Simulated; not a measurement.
# Co2O2, PBE: a self-consistent calculation at fixed positions

Program: an electronic-structure code (development build), plane waves with its own PAW datasets. The cell is a known structure type with other elements put in, at an estimated volume. It was generated, and needn't be a real material.

## Input

Lengths are in Å, energies in eV and positions fractional. Keys for the starting density, mixing and convergence are left out.

```yaml
crystal:
  lattice:
    - [4.25552992, 2.12776496, 2.12776496]
    - [2.12776496, 4.25552992, 2.12776496]
    - [2.12776496, 2.12776496, 4.25552992]
  atoms:
    - { symbol: Co, position: [0.0, 0.0, 0.0], spin: 3.0 }
    - { symbol: Co, position: [0.5, 0.5, 0.5], spin: -3.0 }
    - { symbol: O, position: [0.25, 0.25, 0.25] }
    - { symbol: O, position: [0.75, 0.75, 0.75] }
kpoints:
  mp_grid: { grid: [7, 7, 7], shift: [0.0, 0.0, 0.0] }
magnetization:
  spin_polarized: true
scf:
  occupations: { method: fermi_dirac }
hamiltonian:
  pseudopotentials: { kind: paw }
  xc: pbe
basis:
  ecutwfc: 420
```

## Result

- Free energy: -11384.5927 eV per cell, -2846.1482 eV per atom (its zero depends on the PAW datasets)
- Energy extrapolated to zero smearing: -11384.4895 eV per cell
- Valence electrons: 46
- k-points at the start of the run: 44
- Spin: collinear
- Total spin moment of the cell: about 0.0 μB

Electrons near each atom are the smooth valence density's integral over a sphere (radii in Å: Co 1.39, O 0.95). The spheres may overlap, only waves up to 11 Å⁻¹ are summed, and the values aren't ionic charges. The spin moments are the program's own, from other spheres that don't overlap.

| Atom | Electrons | Spin moment, μB |
|---|---|---|
| Co 1 | 16.45 | 2.37 |
| Co 2 | 16.45 | -2.37 |
| O 3 | 5.66 | 0.00 |
| O 4 | 5.66 | 0.00 |

Long-wave Fourier components of the smooth valence density, as its integral over the cell times exp(-iG·r), in electrons:

| h k l | d, Å | Re | Im |
|---|---|---|---|
| 2 2 2 | 2.457 | 14.7 | 0.00 |
| 0 1 1 | 2.457 | 14.7 | 0.00 |
| 1 0 1 | 2.457 | 14.7 | 0.00 |
| 1 1 0 | 2.457 | 14.7 | 0.00 |
| 1 2 1 | 2.128 | 26.7 | 0.00 |
| 2 1 1 | 2.128 | 26.7 | 0.00 |
| 1 1 2 | 2.128 | 26.7 | 0.00 |
| 1 -1 0 | 1.505 | 17.9 | 0.00 |
| 2 3 3 | 1.505 | 18.0 | 0.00 |
| 3 3 2 | 1.505 | 18.0 | 0.00 |
| 0 1 -1 | 1.505 | 17.9 | 0.00 |
| 1 0 -1 | 1.505 | 17.9 | 0.00 |
| 3 2 3 | 1.505 | 18.0 | 0.00 |
| 0 2 0 | 1.283 | 9.03 | 0.00 |

This state isn't known to be the ground state.
